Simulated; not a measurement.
# Au5EuBaCo2, PBE +U: a self-consistent calculation at fixed positions

Program: an electronic-structure code (development build), plane waves with its own PAW datasets. The cell is a known structure type with other elements put in, at an estimated volume. It was generated, and needn't be a real material.

## Input

Lengths are in Å, energies in eV and positions fractional. Keys for the starting density, mixing and convergence are left out.

```yaml
crystal:
  lattice:
    - [4.50176197, 0.0, 0.0]
    - [0.0, 4.46709185, 0.0]
    - [0.0, 0.0, 8.56139075]
  atoms:
    - { symbol: Au, position: [0.0, 0.0, 0.5], spin: 0.6 }
    - { symbol: Au, position: [0.5, 0.0, 0.1971], spin: 0.6 }
    - { symbol: Au, position: [0.5, 0.0, 0.8029], spin: 0.6 }
    - { symbol: Au, position: [0.0, 0.5, 0.1982], spin: 0.6 }
    - { symbol: Au, position: [0.0, 0.5, 0.8018], spin: 0.6 }
    - { symbol: Eu, position: [0.5, 0.5, 0.0], spin: 5.0 }
    - { symbol: Ba, position: [0.5, 0.5, 0.5], spin: 0.6 }
    - { symbol: Co, position: [0.0, 0.0, 0.2456], spin: -4.37 }
    - { symbol: Co, position: [0.0, 0.0, 0.7544], spin: 4.37 }
kpoints:
  mp_grid: { grid: [4, 4, 2], shift: [0.0, 0.0, 0.0] }
magnetization:
  spin_polarized: true
scf:
  occupations: { method: fermi_dirac }
  lower_state_search: "off"
hamiltonian:
  pseudopotentials: { kind: paw }
  xc: pbe
  hubbard:
    projectors: all-electron-ortho-atomic
    sites:
      - { species: Co, l: d, u: 3.54, j: 0.64 }
      - { species: Eu, l: f, u: 6.91, j: 0.53 }
basis:
  ecutwfc: 420
```

## Result

- Free energy: -90708.0419 eV per cell, -10078.6713 eV per atom (its zero depends on the PAW datasets)
- Valence electrons: 156
- Spin: collinear
- Total spin moment of the cell: about 7.0 μB

Electrons near each atom are the smooth valence density's integral over a sphere (radii in Å: Au 1.40, Eu 1.40, Ba 1.40, Co 1.39). The spheres may overlap, only waves up to 11 Å⁻¹ are summed, and the values aren't ionic charges. The spin moments are the program's own, from other spheres that don't overlap.

| Atom | Electrons | Spin moment, μB |
|---|---|---|
| Au 1 | 18.28 | 0.00 |
| Au 2 | 18.16 | -0.06 |
| Au 3 | 18.16 | 0.05 |
| Au 4 | 18.18 | -0.06 |
| Au 5 | 18.18 | 0.05 |
| Eu 6 | 15.21 | 6.81 |
| Ba 7 | 7.41 | 0.00 |
| Co 8 | 17.73 | -1.64 |
| Co 9 | 17.73 | 1.66 |

Long-wave Fourier components of the smooth valence density, as its integral over the cell times exp(-iG·r), in electrons:

| h k l | d, Å | Re | Im |
|---|---|---|---|
| 0 0 1 | 8.561 | 13.2 | 0.00 |
| 1 0 0 | 4.502 | 25.8 | 0.00 |
| 0 1 0 | 4.467 | 25.8 | 0.00 |
| 0 0 2 | 4.281 | -42.8 | 0.00 |
| 1 0 1 | 3.985 | -20.6 | 0.00 |
| 1 0 -1 | 3.985 | -20.6 | 0.00 |
| 0 1 1 | 3.960 | -20.2 | 0.00 |
| 0 1 -1 | 3.960 | -20.2 | 0.00 |
| 1 1 0 | 3.171 | 3.09 | 0.00 |
| 1 -1 0 | 3.171 | 3.09 | 0.00 |
| 1 0 2 | 3.102 | -27.4 | 0.00 |
| 1 0 -2 | 3.102 | -27.4 | 0.00 |
| 0 1 2 | 3.091 | -26.9 | 0.00 |
| 0 1 -2 | 3.091 | -26.9 | 0.00 |

This state isn't known to be the ground state.
